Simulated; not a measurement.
# Al2W2O8, r2SCAN: a self-consistent calculation at fixed positions

Program: an electronic-structure code (development build), plane waves with its own PAW datasets. The cell is strained, with displaced atoms. It was generated, and needn't be a real material.

## Input

Lengths are in Å, energies in eV and positions fractional. Keys for the starting density, mixing and convergence are left out.

```yaml
crystal:
  lattice:
    - [4.521737, 2.841866, 0.047916]
    - [4.583108, -2.939424, -0.035912]
    - [0.176161, -0.068624, -4.624487]
  atoms:
    - { symbol: Al, position: [0.264459, 0.268523, 0.507871] }
    - { symbol: Al, position: [0.725738, 0.73542, 0.485454] }
    - { symbol: W, position: [0.760629, 0.218201, 0.015127] }
    - { symbol: W, position: [0.213886, 0.77899, 0.992306] }
    - { symbol: O, position: [0.383073, 0.899555, 0.711346] }
    - { symbol: O, position: [0.067536, 0.615759, 0.295937] }
    - { symbol: O, position: [0.603747, 0.099018, 0.294639] }
    - { symbol: O, position: [0.900895, 0.405278, 0.702059] }
    - { symbol: O, position: [0.110506, 0.111824, 0.223929] }
    - { symbol: O, position: [0.88582, 0.890368, 0.784367] }
    - { symbol: O, position: [0.386829, 0.415945, 0.802295] }
    - { symbol: O, position: [0.5949, 0.612798, 0.197361] }
kpoints:
  mp_grid: { grid: [4, 4, 4], shift: [0.0, 0.0, 0.5] }
magnetization:
  spin_polarized: false
scf:
  occupations: { method: gaussian, width: 0.2742 }
  lower_state_search: "off"
hamiltonian:
  pseudopotentials: { kind: paw }
  xc: r2scan
basis:
  ecutwfc: 500
```

## Result

- Free energy: -26434.6663 eV per cell, -2202.8889 eV per atom (its zero depends on the PAW datasets)
- Energy extrapolated to zero smearing: -26434.6663 eV per cell
- Valence electrons: 82
- k-points at the start of the run: 32
- Spin: not polarised

Electrons near each atom are the smooth valence density's integral over a sphere (radii in Å: Al 1.40, W 1.40, O 0.95). The spheres may overlap, only waves up to 11 Å⁻¹ are summed, and the values aren't ionic charges.

| Atom | Electrons |
|---|---|
| Al 1 | 3.27 |
| Al 2 | 3.69 |
| W 3 | 13.30 |
| W 4 | 13.48 |
| O 5 | 5.90 |
| O 6 | 5.88 |
| O 7 | 5.96 |
| O 8 | 5.83 |
| O 9 | 5.83 |
| O 10 | 5.89 |
| O 11 | 5.85 |
| O 12 | 5.84 |

Long-wave Fourier components of the smooth valence density, as the integral over the cell of the density times exp(-iG·r), in electrons:

| h k l | d, Å | Re | Im |
|---|---|---|---|
| 0 1 0 | 4.923 | 3.28 | 1.43 |
| 1 0 0 | 4.834 | 3.48 | 0.45 |
| 0 0 1 | 4.623 | 17.1 | -0.53 |
| 1 1 0 | 4.549 | 15.7 | 1.25 |
| 0 1 1 | 3.447 | 0.89 | -0.50 |
| 1 0 -1 | 3.349 | -1.09 | -0.07 |
| 1 0 1 | 3.333 | 2.88 | -0.12 |
| 1 1 1 | 3.303 | 19.1 | 2.14 |
| 0 1 -1 | 3.298 | 3.80 | 1.28 |
| 1 1 -1 | 3.185 | 19.3 | 1.00 |
| 1 -1 0 | 2.889 | -12.1 | -1.20 |
| 1 2 0 | 2.708 | 2.52 | 0.22 |
| 2 1 0 | 2.663 | -2.27 | 0.11 |
| 1 -1 -1 | 2.483 | -1.91 | 0.07 |

This state isn't known to be the ground state.
